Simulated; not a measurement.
# Rb4Na4S4, PBE: a self-consistent calculation at fixed positions

Program: an electronic-structure code (development build), plane waves with its own PAW datasets. The cell is a crystal's, with a point defect. It was generated, and needn't be a real material.

## Input

Lengths are in Å, energies in eV and positions fractional. Keys for the starting density, mixing and convergence are left out.

```yaml
crystal:
  lattice:
    - [9.212816, 0.012851, -0.002676]
    - [0.006426, 4.606892, 0.001]
    - [-0.002154, 0.001609, 7.416075]
  atoms:
    - { symbol: Rb, position: [0.008629, 0.501497, 0.648751] }
    - { symbol: Rb, position: [0.503358, 0.480198, 0.647847] }
    - { symbol: Rb, position: [0.256823, 0.033725, 0.334151] }
    - { symbol: Na, position: [0.758575, 0.011178, 0.34832] }
    - { symbol: Na, position: [0.997158, 0.992582, 0.007888] }
    - { symbol: Rb, position: [0.504647, 0.994453, 0.991656] }
    - { symbol: Na, position: [0.259961, 0.512475, 0.991385] }
    - { symbol: Na, position: [0.751617, 0.507906, 0.998892] }
    - { symbol: S, position: [0.001668, 0.495798, 0.215123] }
    - { symbol: S, position: [0.503507, 0.467465, 0.208971] }
    - { symbol: S, position: [0.248522, 0.996342, 0.80222] }
    - { symbol: S, position: [0.74875, 0.993972, 0.797911] }
kpoints:
  mp_grid: { grid: [2, 4, 3], shift: [0.0, 0.0, 0.5] }
magnetization:
  spin_polarized: false
scf:
  occupations: { method: fermi_dirac }
  lower_state_search: "off"
hamiltonian:
  pseudopotentials: { kind: paw }
  xc: pbe
basis:
  ecutwfc: 420
```

## Result

- Free energy: -22633.4410 eV per cell, -1886.1201 eV per atom (its zero depends on the PAW datasets)
- Energy extrapolated to zero smearing: -22633.4410 eV per cell
- Valence electrons: 96
- k-points at the start of the run: 14
- Spin: not polarised

Electrons near each atom are the smooth valence density's integral over a sphere (radii in Å: Rb 1.40, Na 1.40, S 1.32). The spheres may overlap, only waves up to 11 Å⁻¹ are summed, and the values aren't ionic charges.

| Atom | Electrons |
|---|---|
| Rb 1 | 7.48 |
| Rb 2 | 7.48 |
| Rb 3 | 7.49 |
| Na 4 | 8.13 |
| Na 5 | 8.38 |
| Rb 6 | 7.73 |
| Na 7 | 8.41 |
| Na 8 | 8.39 |
| S 9 | 5.28 |
| S 10 | 5.36 |
| S 11 | 5.36 |
| S 12 | 5.35 |

Long-wave Fourier components of the smooth valence density, as the integral over the cell of the density times exp(-iG·r), in electrons:

| h k l | d, Å | Re | Im |
|---|---|---|---|
| 1 0 0 | 9.213 | 0.12 | 0.65 |
| 0 0 1 | 7.416 | 21.0 | -0.79 |
| 1 0 -1 | 5.779 | -0.74 | 0.14 |
| 1 0 1 | 5.775 | 1.34 | -1.55 |
| 0 1 0 | 4.607 | 0.05 | -1.74 |
| 2 0 0 | 4.606 | -2.69 | 0.99 |
| 1 1 0 | 4.125 | 1.57 | 3.73 |
| 1 -1 0 | 4.116 | 2.59 | 0.50 |
| 0 1 1 | 3.914 | -3.57 | -2.12 |
| 2 0 -1 | 3.914 | -3.49 | -2.95 |
| 0 1 -1 | 3.913 | 0.53 | 7.25 |
| 2 0 1 | 3.912 | -0.35 | 4.35 |
| 0 0 2 | 3.708 | 6.03 | 2.97 |
| 1 1 1 | 3.605 | 3.77 | -1.84 |

This state isn't known to be the ground state.
